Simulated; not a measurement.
# As6Ir2, r2SCAN: a self-consistent calculation at fixed positions

Program: an electronic-structure code (development build), plane waves with its own PAW datasets. The cell is a known structure type with other elements put in, then strained and with its atoms displaced. It was generated, and needn't be a real material.

## Input

Lengths are in Å, energies in eV and positions fractional. Keys for the starting density, mixing and convergence are left out.

```yaml
crystal:
  lattice:
    - [5.535554, 0.107097, 0.011059]
    - [0.107097, 5.451921, -0.015638]
    - [0.011059, -0.015638, 5.604181]
  atoms:
    - { symbol: As, position: [0.211911, 0.955678, 0.49728] }
    - { symbol: As, position: [0.491495, 0.720249, 0.999708] }
    - { symbol: As, position: [0.715754, 0.000315, 0.508415] }
    - { symbol: As, position: [0.502453, 0.296436, 0.944451] }
    - { symbol: As, position: [0.987423, 0.518172, 0.729817] }
    - { symbol: As, position: [0.013201, 0.512392, 0.310705] }
    - { symbol: Ir, position: [0.016056, 0.018356, 0.989789] }
    - { symbol: Ir, position: [0.550653, 0.48549, 0.468766] }
kpoints:
  mp_grid: { grid: [3, 4, 3], shift: [0.0, 0.0, 0.0] }
magnetization:
  spin_polarized: false
scf:
  occupations: { method: fermi_dirac }
  lower_state_search: "off"
hamiltonian:
  pseudopotentials: { kind: paw }
  xc: r2scan
basis:
  ecutwfc: 500
```

## Result

- Free energy: -53078.4790 eV per cell, -6634.8099 eV per atom (its zero depends on the PAW datasets)
- Energy extrapolated to zero smearing: -53078.4013 eV per cell
- Valence electrons: 124
- k-points at the start of the run: 19
- Spin: not polarised

Electrons near each atom are the smooth valence density's integral over a sphere (radii in Å: As 1.40, Ir 1.40). The spheres may overlap, only waves up to 11 Å⁻¹ are summed, and the values aren't ionic charges.

| Atom | Electrons |
|---|---|
| As 1 | 13.71 |
| As 2 | 13.85 |
| As 3 | 13.73 |
| As 4 | 13.87 |
| As 5 | 13.86 |
| As 6 | 13.90 |
| Ir 7 | 15.49 |
| Ir 8 | 15.68 |

Long-wave Fourier components of the smooth valence density, as its integral over the cell times exp(-iG·r), in electrons:

| h k l | d, Å | Re | Im |
|---|---|---|---|
| 0 0 1 | 5.604 | -6.99 | 3.88 |
| 1 0 0 | 5.532 | 0.91 | 2.59 |
| 0 1 0 | 5.449 | -6.54 | 3.37 |
| 1 1 0 | 3.960 | 10.6 | -2.14 |
| 1 0 1 | 3.945 | -6.58 | -5.67 |
| 1 0 -1 | 3.929 | -2.99 | -4.95 |
| 0 1 -1 | 3.918 | -1.18 | -4.78 |
| 0 1 1 | 3.895 | 5.20 | -1.22 |
| 1 -1 0 | 3.808 | 2.30 | -6.74 |
| 1 1 -1 | 3.236 | 11.0 | -1.25 |
| 1 1 1 | 3.232 | 4.63 | -3.74 |
| 1 -1 1 | 3.160 | 16.6 | 4.88 |
| 1 -1 -1 | 3.140 | 8.90 | 6.39 |
| 0 0 2 | 2.802 | 37.5 | 14.5 |

This state isn't known to be the ground state.
